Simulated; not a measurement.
# Ca4Al8, LDA: a self-consistent calculation at fixed positions

Program: an electronic-structure code (development build), plane waves with its own PAW datasets. The cell is a slab in vacuum. It was generated, and needn't be a real material.

## Input

Lengths are in Å, energies in eV and positions fractional. Keys for the starting density, mixing and convergence are left out.

```yaml
crystal:
  lattice:
    - [5.702552, 0.0, 0.0]
    - [2.860932, -4.946633, 0.0]
    - [0.0, 0.0, 24.8181732]
  atoms:
    - { symbol: Ca, position: [0.423864, 0.363139, 0.47027327] }
    - { symbol: Ca, position: [0.758464, 0.756191, 0.65750904] }
    - { symbol: Ca, position: [0.06546, 0.092705, 0.42769224] }
    - { symbol: Ca, position: [0.411596, 0.310928, 0.61181634] }
    - { symbol: Al, position: [0.535181, 0.575059, 0.34680245] }
    - { symbol: Al, position: [0.841603, 0.949542, 0.5313461] }
    - { symbol: Al, position: [0.73243, 0.647743, 0.44184783] }
    - { symbol: Al, position: [0.08107, 0.080759, 0.62556602] }
    - { symbol: Al, position: [0.093797, 0.497328, 0.34249096] }
    - { symbol: Al, position: [0.403034, 0.851719, 0.52539819] }
    - { symbol: Al, position: [0.559092, 0.056532, 0.34677942] }
    - { symbol: Al, position: [0.798382, 0.518982, 0.53272072] }
kpoints:
  mp_grid: { grid: [4, 4, 1], shift: [0.5, 0.0, 0.0] }
magnetization:
  spin_polarized: false
scf:
  occupations: { method: methfessel_paxton, width: 0.0107 }
  lower_state_search: "off"
hamiltonian:
  pseudopotentials: { kind: paw }
  xc: lda
efield:
  axis: 3
  dipole_correction: true
  amplitude: -0.278
basis:
  ecutwfc: 420
```

## Result

- Free energy: -11189.7213 eV per cell, -932.4768 eV per atom (its zero depends on the PAW datasets)
- Energy extrapolated to zero smearing: -11189.7211 eV per cell
- Valence electrons: 64
- k-points at the start of the run: 8
- Spin: not polarised

Electrons near each atom are the smooth valence density's integral over a sphere (radii in Å: Ca 1.40, Al 1.40). The spheres may overlap, only waves up to 11 Å⁻¹ are summed, and the values aren't ionic charges.

| Atom | Electrons |
|---|---|
| Ca 1 | 8.58 |
| Ca 2 | 8.42 |
| Ca 3 | 8.56 |
| Ca 4 | 8.52 |
| Al 5 | 1.87 |
| Al 6 | 2.07 |
| Al 7 | 2.21 |
| Al 8 | 1.88 |
| Al 9 | 1.86 |
| Al 10 | 2.32 |
| Al 11 | 1.86 |
| Al 12 | 2.40 |

Long-wave Fourier components of the smooth valence density, as the integral over the cell of the density times exp(-iG·r), in electrons:

| h k l | d, Å | Re | Im |
|---|---|---|---|
| 0 0 1 | 24.818 | -50.0 | 3.93 |
| 0 0 2 | 12.409 | 19.3 | -3.50 |
| 0 0 3 | 8.273 | 5.41 | -2.48 |
| 0 0 4 | 6.205 | -11.5 | 10.9 |
| 0 0 5 | 4.964 | 3.87 | -16.3 |
| 0 1 0 | 4.947 | -1.24 | -6.95 |
| 1 1 0 | 4.945 | -4.82 | 5.87 |
| 1 0 0 | 4.936 | -6.30 | -0.14 |
| 0 1 1 | 4.851 | -2.77 | 7.34 |
| 0 1 -1 | 4.851 | 4.78 | 8.59 |
| 1 1 1 | 4.849 | -4.00 | -11.7 |
| 1 1 -1 | 4.849 | 6.39 | 2.71 |
| 1 0 1 | 4.842 | 0.35 | -1.02 |
| 1 0 -1 | 4.842 | 10.2 | 5.14 |

This state isn't known to be the ground state.
